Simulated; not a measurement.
# CCe3InP8, PBE: a self-consistent calculation at fixed positions

Program: an electronic-structure code (development build), plane waves with its own PAW datasets. The cell is a stack of two films. It was generated, and needn't be a real material.

## Input

Lengths are in Å, energies in eV and positions fractional. Keys for the starting density, mixing and convergence are left out.

```yaml
crystal:
  lattice:
    - [4.613619, -0.028922, -0.099966]
    - [-0.032346, 5.277653, -0.017866]
    - [-0.256676, -0.041018, 11.828988]
  atoms:
    - { symbol: C, position: [0.25105, 0.862616, 0.094222] }
    - { symbol: Ce, position: [0.78053, 0.846214, 0.104629] }
    - { symbol: Ce, position: [0.292804, 0.303591, 0.105557] }
    - { symbol: Ce, position: [0.265871, 0.874163, 0.300018] }
    - { symbol: In, position: [0.801733, 0.378276, 0.346496] }
    - { symbol: P, position: [0.338476, 0.86037, 0.566128] }
    - { symbol: P, position: [0.393856, 0.637009, 0.814292] }
    - { symbol: P, position: [0.108521, 0.802857, 0.694274] }
    - { symbol: P, position: [0.09268, 0.612979, 0.921533] }
    - { symbol: P, position: [0.587851, 0.488017, 0.501364] }
    - { symbol: P, position: [0.545657, 0.308946, 0.745709] }
    - { symbol: P, position: [0.867769, 0.419678, 0.597147] }
    - { symbol: P, position: [0.79912, 0.229223, 0.857648] }
kpoints:
  mp_grid: { grid: [4, 4, 2], shift: [0.5, 0.5, 0.0] }
magnetization:
  spin_polarized: false
scf:
  occupations: { method: fermi_dirac }
  lower_state_search: "off"
hamiltonian:
  pseudopotentials: { kind: paw }
  xc: pbe
basis:
  ecutwfc: 420
```

## Result

- Free energy: -31612.5187 eV per cell, -2431.7322 eV per atom (its zero depends on the PAW datasets)
- Energy extrapolated to zero smearing: -31612.2110 eV per cell
- Valence electrons: 93
- k-points at the start of the run: 16
- Spin: not polarised

Electrons near each atom are the smooth valence density's integral over a sphere (radii in Å: C 1.06, Ce 1.40, In 1.40, P 1.39). The spheres may overlap, only waves up to 11 Å⁻¹ are summed, and the values aren't ionic charges.

| Atom | Electrons |
|---|---|
| C 1 | 3.83 |
| Ce 2 | 9.62 |
| Ce 3 | 9.46 |
| Ce 4 | 9.39 |
| In 5 | 11.67 |
| P 6 | 4.81 |
| P 7 | 5.42 |
| P 8 | 5.07 |
| P 9 | 4.92 |
| P 10 | 5.49 |
| P 11 | 5.39 |
| P 12 | 5.17 |
| P 13 | 4.97 |

Long-wave Fourier components of the smooth valence density, as its integral over the cell times exp(-iG·r), in electrons:

| h k l | d, Å | Re | Im |
|---|---|---|---|
| 0 0 1 | 11.820 | 4.67 | -12.8 |
| 0 0 2 | 5.910 | -5.77 | -4.76 |
| 0 1 0 | 5.277 | -6.40 | 2.54 |
| 0 1 -1 | 4.832 | 6.85 | 8.27 |
| 0 1 1 | 4.806 | 6.07 | -2.66 |
| 1 0 0 | 4.610 | 0.25 | -1.72 |
| 1 0 -1 | 4.359 | 1.78 | -4.47 |
| 1 0 1 | 4.233 | 1.46 | -8.40 |
| 0 1 -2 | 3.951 | -8.59 | 9.92 |
| 0 0 3 | 3.940 | 2.88 | -9.02 |
| 0 1 2 | 3.922 | 3.82 | -8.50 |
| 1 0 -2 | 3.714 | 8.20 | -0.38 |
| 1 0 2 | 3.561 | -7.54 | 3.69 |
| 1 -1 0 | 3.494 | -10.8 | -10.7 |

This state isn't known to be the ground state.
